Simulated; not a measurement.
# TeH2, LDA: a self-consistent calculation at fixed positions

Program: an electronic-structure code (development build), plane waves with its own PAW datasets. The system is an isolated atom, molecule or cluster in a periodic box.

## Input

Lengths are in Å, energies in eV and positions fractional. Keys for the starting density, mixing and convergence are left out.

```yaml
crystal:
  lattice:
    - [13.154588, 0.0, 0.0]
    - [0.0, 13.154588, 0.0]
    - [0.0, 0.0, 13.154588]
  atoms:
    - { symbol: Te, position: [0.5, 0.5, 0.5] }
    - { symbol: H, position: [0.595884242, 0.5, 0.566517825] }
    - { symbol: H, position: [0.404115758, 0.5, 0.566517825] }
kpoints:
  mp_grid: { grid: [1, 1, 1], shift: [0.0, 0.0, 0.0] }
magnetization:
  spin_polarized: false
scf:
  occupations: { method: fermi_dirac }
  lower_state_search: "off"
hamiltonian:
  pseudopotentials: { kind: paw }
  xc: lda
basis:
  ecutwfc: 420
```

## Result

- Free energy: -6856.5787 eV per cell, -2285.5262 eV per atom (its zero depends on the PAW datasets)
- Energy extrapolated to zero smearing: -6856.5787 eV per cell
- Valence electrons: 18
- k-points at the start of the run: 1
- Spin: not polarised

Electrons near each atom are the smooth valence density's integral over a sphere (radii in Å: Te 1.40, H 0.66). The spheres may overlap, only waves up to 11 Å⁻¹ are summed, and the values aren't ionic charges.

| Atom | Electrons |
|---|---|
| Te 1 | 14.50 |
| H 2 | 0.72 |
| H 3 | 0.72 |

Long-wave Fourier components of the smooth valence density, as its integral over the cell times exp(-iG·r), in electrons:

| h k l | d, Å | Re | Im |
|---|---|---|---|
| 0 0 1 | 13.155 | -17.3 | 0.74 |
| 0 1 0 | 13.155 | -17.4 | 0.00 |
| 1 0 0 | 13.155 | -17.1 | 0.00 |
| 0 1 1 | 9.302 | 16.6 | -0.72 |
| 0 1 -1 | 9.302 | 16.6 | 0.72 |
| 1 0 1 | 9.302 | 16.5 | -0.59 |
| 1 0 -1 | 9.302 | 16.5 | 0.59 |
| 1 1 0 | 9.302 | 16.5 | 0.00 |
| 1 -1 0 | 9.302 | 16.5 | 0.00 |
| 1 1 1 | 7.595 | -15.9 | 0.58 |
| 1 1 -1 | 7.595 | -15.9 | -0.58 |
| 1 -1 1 | 7.595 | -15.9 | 0.58 |
| 1 -1 -1 | 7.595 | -15.9 | -0.58 |
| 0 0 2 | 6.577 | 15.3 | -1.26 |

This state isn't known to be the ground state.
